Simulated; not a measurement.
# O4AsB, a composed functional: a self-consistent calculation at fixed positions

Program: an electronic-structure code (development build), plane waves with its own PAW datasets. The cell is strained, with displaced atoms. It was generated, and needn't be a real material.

## Input

Lengths are in Å, energies in eV and positions fractional. Keys for the starting density, mixing and convergence are left out.

```yaml
crystal:
  lattice:
    - [-0.006589, 4.46456, 0.005265]
    - [4.699709, -0.006589, -0.031023]
    - [2.370228, 2.224969, -3.273465]
  atoms:
    - { symbol: O, position: [0.38605, 0.290938, 0.74389] }
    - { symbol: O, position: [0.710294, 0.135089, 0.248216] }
    - { symbol: O, position: [0.872907, 0.987978, 0.732841] }
    - { symbol: O, position: [0.031925, 0.594332, 0.258426] }
    - { symbol: As, position: [0.019415, 0.993095, 0.006502] }
    - { symbol: B, position: [0.78033, 0.266613, 0.479633] }
kpoints:
  mp_grid: { grid: [5, 5, 6], shift: [0.0, 0.5, 0.5] }
magnetization:
  spin_polarized: false
scf:
  occupations: { method: gaussian, width: 0.1443 }
  lower_state_search: "off"
hamiltonian:
  pseudopotentials: { kind: paw }
  xc: { exchange: rpbe, correlation: pbe }
basis:
  ecutwfc: 420
```

## Result

- Free energy: -7294.8172 eV per cell, -1215.8029 eV per atom (its zero depends on the PAW datasets)
- Energy extrapolated to zero smearing: -7294.8172 eV per cell
- Valence electrons: 42
- k-points at the start of the run: 75
- Spin: not polarised

Electrons near each atom are the smooth valence density's integral over a sphere (radii in Å: O 0.95, As 1.40, B 1.15). The spheres may overlap, only waves up to 11 Å⁻¹ are summed, and the values aren't ionic charges.

| Atom | Electrons |
|---|---|
| O 1 | 6.00 |
| O 2 | 5.84 |
| O 3 | 5.96 |
| O 4 | 6.05 |
| As 5 | 17.49 |
| B 6 | 4.52 |

Long-wave Fourier components of the smooth valence density, as its integral over the cell times exp(-iG·r), in electrons:

| h k l | d, Å | Re | Im |
|---|---|---|---|
| 0 1 1 | 3.838 | 14.3 | 6.06 |
| 0 1 0 | 3.788 | 13.7 | -6.50 |
| 1 0 0 | 3.688 | 14.4 | 4.25 |
| 1 0 1 | 3.680 | 13.7 | -7.25 |
| 0 0 1 | 3.260 | 8.15 | -0.54 |
| 1 -1 0 | 3.241 | 7.72 | -0.71 |
| 1 1 1 | 3.232 | 8.29 | -0.13 |
| 0 2 1 | 2.350 | -0.87 | -0.23 |
| 1 -1 -1 | 2.312 | 8.58 | -13.6 |
| 1 1 2 | 2.304 | 9.18 | -13.6 |
| 1 1 0 | 2.287 | 8.81 | 10.7 |
| 1 -1 1 | 2.286 | 8.22 | 10.5 |
| 2 0 1 | 2.232 | -1.94 | -2.66 |
| 1 -2 -1 | 1.991 | 9.96 | -5.85 |

This state isn't known to be the ground state.
